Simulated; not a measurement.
# Ir2Bi4O8, PBE +U: a self-consistent calculation at fixed positions

Program: an electronic-structure code (development build), plane waves with its own PAW datasets. The cell is a known structure type with other elements put in, at an estimated volume. It was generated, and needn't be a real material.

## Input

Lengths are in Å, energies in eV and positions fractional. Keys for the starting density, mixing and convergence are left out.

```yaml
crystal:
  lattice:
    - [0.0, 0.0, 5.83135923]
    - [4.25539769, -4.25539769, 2.91568012]
    - [4.25539769, 4.25539769, -2.91568012]
  atoms:
    - { symbol: Ir, position: [0.1763, 0.0, 0.0], spin: 1.0 }
    - { symbol: Ir, position: [0.671, 0.0, 0.0], spin: 1.0 }
    - { symbol: Bi, position: [0.3316, 0.8367, 0.4999] }
    - { symbol: Bi, position: [0.1683, 0.5001, 0.8367] }
    - { symbol: Bi, position: [0.6684, 0.1633, 0.5001] }
    - { symbol: Bi, position: [0.8317, 0.4999, 0.1633] }
    - { symbol: O, position: [0.857, 0.895, 0.301] }
    - { symbol: O, position: [0.752, 0.699, 0.895] }
    - { symbol: O, position: [0.451, 0.105, 0.699] }
    - { symbol: O, position: [0.556, 0.301, 0.105] }
    - { symbol: O, position: [0.262, 0.101, 0.303] }
    - { symbol: O, position: [0.363, 0.697, 0.101] }
    - { symbol: O, position: [0.06, 0.899, 0.697] }
    - { symbol: O, position: [0.959, 0.303, 0.899] }
  symmetry: { detect: false, time_reversal: true }
kpoints:
  mp_grid: { grid: [4, 3, 3], shift: [0.5, 0.5, 0.5] }
magnetization:
  spin_polarized: true
scf:
  occupations: { method: fermi_dirac }
  lower_state_search: "off"
hamiltonian:
  pseudopotentials: { kind: paw }
  xc: pbe
  hubbard:
    projectors: all-electron-ortho-atomic
    sites: [{ species: Ir, l: d, u: 4.72, j: 1.0 }]
total_charge: 1
basis:
  ecutwfc: 420
```

## Result

- Free energy: -77993.7598 eV per cell, -5570.9828 eV per atom (its zero depends on the PAW datasets)
- Energy extrapolated to zero smearing: -77993.7577 eV per cell
- Valence electrons: 141
- k-points at the start of the run: 18
- Spin: collinear
- Total spin moment of the cell: about 2.0 μB

Electrons near each atom are the smooth valence density's integral over a sphere (radii in Å: Ir 1.40, Bi 1.40, O 0.95). The spheres may overlap, only waves up to 11 Å⁻¹ are summed, and the values aren't ionic charges. The spin moments are the program's own, from other spheres that don't overlap.

| Atom | Electrons | Spin moment, μB |
|---|---|---|
| Ir 1 | 16.64 | 0.49 |
| Ir 2 | 16.66 | 0.50 |
| Bi 3 | 12.68 | 0.00 |
| Bi 4 | 12.68 | 0.00 |
| Bi 5 | 12.68 | 0.00 |
| Bi 6 | 12.68 | 0.00 |
| O 7 | 5.71 | 0.04 |
| O 8 | 5.71 | 0.02 |
| O 9 | 5.71 | 0.05 |
| O 10 | 5.71 | 0.02 |
| O 11 | 5.72 | 0.03 |
| O 12 | 5.72 | 0.04 |
| O 13 | 5.72 | 0.03 |
| O 14 | 5.72 | 0.05 |

Long-wave Fourier components of the smooth valence density, as its integral over the cell times exp(-iG·r), in electrons:

| h k l | d, Å | Re | Im |
|---|---|---|---|
| 0 0 1 | 6.018 | 28.2 | 0.00 |
| 0 1 0 | 6.018 | 28.2 | 0.00 |
| 1 1 -1 | 4.811 | -0.86 | -0.44 |
| 1 0 -1 | 4.811 | -0.88 | -0.41 |
| 1 1 0 | 4.811 | -0.83 | -0.47 |
| 1 0 0 | 4.811 | -0.86 | -0.45 |
| 0 1 1 | 4.255 | -6.73 | 0.00 |
| 0 1 -1 | 4.255 | -6.70 | -0.01 |
| 1 1 -2 | 3.187 | 18.8 | 9.07 |
| 1 2 -1 | 3.187 | -19.0 | -9.23 |
| 1 0 -2 | 3.187 | -19.1 | -9.03 |
| 1 2 0 | 3.187 | 18.9 | 8.89 |
| 1 1 1 | 3.187 | -19.0 | -9.18 |
| 1 -1 -1 | 3.187 | 18.8 | 9.01 |

This state isn't known to be the ground state.
